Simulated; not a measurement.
# O8HoRu4, r2SCAN: a self-consistent calculation at fixed positions

Program: an electronic-structure code (development build), plane waves with its own PAW datasets. The cell is a known structure type with other elements put in, then strained and with its atoms displaced. It was generated, and needn't be a real material.

## Input

Lengths are in Å, energies in eV and positions fractional. Keys for the starting density, mixing and convergence are left out.

```yaml
crystal:
  lattice:
    - [0.030606, 0.034071, 2.952136]
    - [4.468363, -4.646012, 1.470591]
    - [4.555429, 4.763684, -1.373839]
  atoms:
    - { symbol: O, position: [0.138497, 0.399351, 0.699208] }
    - { symbol: O, position: [0.601178, 0.287088, 0.392872] }
    - { symbol: O, position: [0.860594, 0.611576, 0.302408] }
    - { symbol: O, position: [0.440429, 0.725042, 0.622565] }
    - { symbol: Ho, position: [0.540776, 0.984179, 0.018407] }
    - { symbol: Ru, position: [0.18151, 0.184797, 0.508278] }
    - { symbol: Ru, position: [0.334224, 0.490899, 0.171475] }
    - { symbol: Ru, position: [0.841909, 0.82627, 0.469478] }
    - { symbol: Ru, position: [0.641395, 0.515195, 0.819686] }
    - { symbol: O, position: [0.207175, 0.937691, 0.34086] }
    - { symbol: O, position: [0.16093, 0.673012, 0.952779] }
    - { symbol: O, position: [0.847371, 0.046286, 0.664595] }
    - { symbol: O, position: [0.840489, 0.347922, 0.041366] }
kpoints:
  mp_grid: { grid: [6, 3, 3], shift: [0.5, 0.0, 0.0] }
magnetization:
  spin_polarized: false
scf:
  occupations: { method: gaussian, width: 0.0125 }
  lower_state_search: standard
hamiltonian:
  pseudopotentials: { kind: paw }
  xc: r2scan
basis:
  ecutwfc: 500
```

## Result

- Free energy: -39430.2514 eV per cell, -3033.0963 eV per atom (its zero depends on the PAW datasets)
- Energy extrapolated to zero smearing: -39430.2485 eV per cell
- Valence electrons: 133
- k-points at the start of the run: 27
- Spin: not polarised

Electrons near each atom are the smooth valence density's integral over a sphere (radii in Å: O 0.95, Ho 1.40, Ru 1.40). The spheres may overlap, only waves up to 11 Å⁻¹ are summed, and the values aren't ionic charges.

| Atom | Electrons |
|---|---|
| O 1 | 6.05 |
| O 2 | 6.01 |
| O 3 | 6.10 |
| O 4 | 5.91 |
| Ho 5 | 18.91 |
| Ru 6 | 16.98 |
| Ru 7 | 16.72 |
| Ru 8 | 17.29 |
| Ru 9 | 16.91 |
| O 10 | 6.04 |
| O 11 | 5.94 |
| O 12 | 5.88 |
| O 13 | 5.96 |

Long-wave Fourier components of the smooth valence density, as its integral over the cell times exp(-iG·r), in electrons:

| h k l | d, Å | Re | Im |
|---|---|---|---|
| 0 0 1 | 6.605 | -3.93 | -2.99 |
| 0 1 0 | 6.441 | -3.77 | 3.29 |
| 0 1 -1 | 4.720 | -12.8 | 5.31 |
| 0 1 1 | 4.510 | -10.5 | -0.19 |
| 0 0 2 | 3.303 | 19.0 | -0.88 |
| 0 2 0 | 3.221 | 17.8 | 4.73 |
| 0 1 -2 | 2.994 | 36.2 | 0.55 |
| 0 2 -1 | 2.948 | 25.5 | 1.79 |
| 0 1 2 | 2.886 | 22.9 | -2.07 |
| 0 2 1 | 2.844 | 35.7 | 0.92 |
| 1 0 0 | 2.835 | -7.93 | 2.19 |
| 1 1 0 | 2.822 | -7.23 | 2.01 |
| 1 1 -1 | 2.799 | -10.6 | -1.10 |
| 1 0 -1 | 2.788 | -12.5 | 2.66 |

This state isn't known to be the ground state.
